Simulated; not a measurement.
# Cs4Se4Mn2, PBE: a self-consistent calculation at fixed positions

Program: an electronic-structure code (development build), plane waves with its own PAW datasets. The cell is a known structure type with other elements put in, then strained and with its atoms displaced. It was generated, and needn't be a real material.

## Input

Lengths are in Å, energies in eV and positions fractional. Keys for the starting density, mixing and convergence are left out.

```yaml
crystal:
  lattice:
    - [0.040362, -0.080252, 6.845601]
    - [7.88796, -0.085733, 0.045021]
    - [3.841985, 7.451493, -3.485713]
  atoms:
    - { symbol: Cs, position: [0.201324, 0.171114, 0.30509] }
    - { symbol: Cs, position: [0.832955, 0.82897, 0.700639] }
    - { symbol: Cs, position: [0.3326, 0.4644, 0.707163] }
    - { symbol: Cs, position: [0.654904, 0.542439, 0.266396] }
    - { symbol: Se, position: [0.91101, 0.324477, 0.785758] }
    - { symbol: Se, position: [0.108491, 0.687624, 0.235953] }
    - { symbol: Se, position: [0.607719, 0.10659, 0.210429] }
    - { symbol: Se, position: [0.406908, 0.88397, 0.813431] }
    - { symbol: Mn, position: [0.260003, 0.003794, 0.023671] }
    - { symbol: Mn, position: [0.717003, 0.022196, 0.981483] }
kpoints:
  mp_grid: { grid: [3, 3, 3], shift: [0.0, 0.0, 0.0] }
magnetization:
  spin_polarized: false
scf:
  occupations: { method: fermi_dirac }
  lower_state_search: "off"
hamiltonian:
  pseudopotentials: { kind: paw }
  xc: pbe
basis:
  ecutwfc: 420
```

## Result

- Free energy: -52359.0088 eV per cell, -5235.9009 eV per atom (its zero depends on the PAW datasets)
- Energy extrapolated to zero smearing: -52358.6589 eV per cell
- Valence electrons: 130
- k-points at the start of the run: 14
- Spin: not polarised

Electrons near each atom are the smooth valence density's integral over a sphere (radii in Å: Cs 1.40, Se 1.40, Mn 1.40). The spheres may overlap, only waves up to 11 Å⁻¹ are summed, and the values aren't ionic charges.

| Atom | Electrons |
|---|---|
| Cs 1 | 6.69 |
| Cs 2 | 6.69 |
| Cs 3 | 6.70 |
| Cs 4 | 6.70 |
| Se 5 | 14.85 |
| Se 6 | 14.85 |
| Se 7 | 14.91 |
| Se 8 | 14.90 |
| Mn 9 | 13.83 |
| Mn 10 | 13.85 |

Long-wave Fourier components of the smooth valence density, as its integral over the cell times exp(-iG·r), in electrons:

| h k l | d, Å | Re | Im |
|---|---|---|---|
| 0 0 1 | 7.451 | 34.6 | -1.65 |
| 0 1 0 | 7.034 | 30.9 | -0.79 |
| 0 1 1 | 6.909 | 33.2 | -4.20 |
| 1 0 -1 | 6.274 | -3.41 | -0.99 |
| 1 0 0 | 6.166 | -5.16 | -1.51 |
| 1 1 0 | 5.198 | -7.01 | 0.46 |
| 1 -1 -1 | 5.140 | 5.00 | 0.29 |
| 1 1 -1 | 4.328 | -31.3 | -2.19 |
| 0 1 -1 | 4.245 | 26.8 | 0.15 |
| 1 -1 -2 | 4.237 | 31.6 | 6.41 |
| 1 -1 0 | 4.225 | -36.4 | 1.12 |
| 1 1 1 | 4.201 | 27.5 | -6.53 |
| 0 1 2 | 4.163 | 24.4 | -1.53 |
| 1 0 -2 | 4.065 | -5.54 | -0.41 |

This state isn't known to be the ground state.
